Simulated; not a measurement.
# LuBi2O4Br, r2SCAN: a self-consistent calculation at fixed positions

Program: an electronic-structure code (development build), plane waves with its own PAW datasets. The cell matches entry 1526531 of the Crystallography Open Database, at 1.023 times its volume per atom.

## Input

Lengths are in Å, energies in eV and positions fractional. Keys for the starting density, mixing and convergence are left out.

```yaml
crystal:
  lattice:
    - [3.869622, 0.0, 0.0]
    - [0.0, 3.869622, 0.0]
    - [0.0, 0.0, 9.188437]
  atoms:
    - { symbol: Lu, position: [0.0, 0.0, 0.0] }
    - { symbol: Bi, position: [0.5, 0.5, 0.7293] }
    - { symbol: Bi, position: [0.5, 0.5, 0.2707] }
    - { symbol: O, position: [0.5, 0.0, 0.854] }
    - { symbol: O, position: [0.0, 0.5, 0.854] }
    - { symbol: O, position: [0.5, 0.0, 0.146] }
    - { symbol: O, position: [0.0, 0.5, 0.146] }
    - { symbol: Br, position: [0.0, 0.0, 0.5] }
kpoints:
  mp_grid: { grid: [5, 5, 2], shift: [0.0, 0.0, 0.0] }
magnetization:
  spin_polarized: false
scf:
  occupations: { method: fermi_dirac }
  lower_state_search: "off"
hamiltonian:
  pseudopotentials: { kind: paw }
  xc: r2scan
basis:
  ecutwfc: 500
```

## Result

- Free energy: -44639.7602 eV per cell, -5579.9700 eV per atom (its zero depends on the PAW datasets)
- Energy extrapolated to zero smearing: -44639.7602 eV per cell
- Valence electrons: 86
- k-points at the start of the run: 12
- Spin: not polarised

Electrons near each atom are the smooth valence density's integral over a sphere (radii in Å: Lu 1.40, Bi 1.40, O 0.95, Br 1.40). The spheres may overlap, only waves up to 11 Å⁻¹ are summed, and the values aren't ionic charges.

| Atom | Electrons |
|---|---|
| Lu 1 | 22.89 |
| Bi 2 | 12.69 |
| Bi 3 | 12.69 |
| O 4 | 5.73 |
| O 5 | 5.73 |
| O 6 | 5.73 |
| O 7 | 5.73 |
| Br 8 | 6.11 |

Long-wave Fourier components of the smooth valence density, as its integral over the cell times exp(-iG·r), in electrons:

| h k l | d, Å | Re | Im |
|---|---|---|---|
| 0 0 1 | 9.188 | 28.0 | 0.00 |
| 0 0 2 | 4.594 | -1.07 | 0.00 |
| 0 1 0 | 3.870 | 4.21 | 0.00 |
| 1 0 0 | 3.870 | 4.21 | 0.00 |
| 0 1 1 | 3.566 | 17.5 | 0.00 |
| 0 1 -1 | 3.566 | 17.5 | 0.00 |
| 1 0 1 | 3.566 | 17.5 | 0.00 |
| 1 0 -1 | 3.566 | 17.5 | 0.00 |
| 0 0 3 | 3.063 | 3.51 | 0.00 |
| 0 1 2 | 2.960 | 34.8 | 0.00 |
| 0 1 -2 | 2.960 | 34.8 | 0.00 |
| 1 0 2 | 2.960 | 34.8 | 0.00 |
| 1 0 -2 | 2.960 | 34.8 | 0.00 |
| 1 1 0 | 2.736 | 15.7 | 0.00 |

This state isn't known to be the ground state.
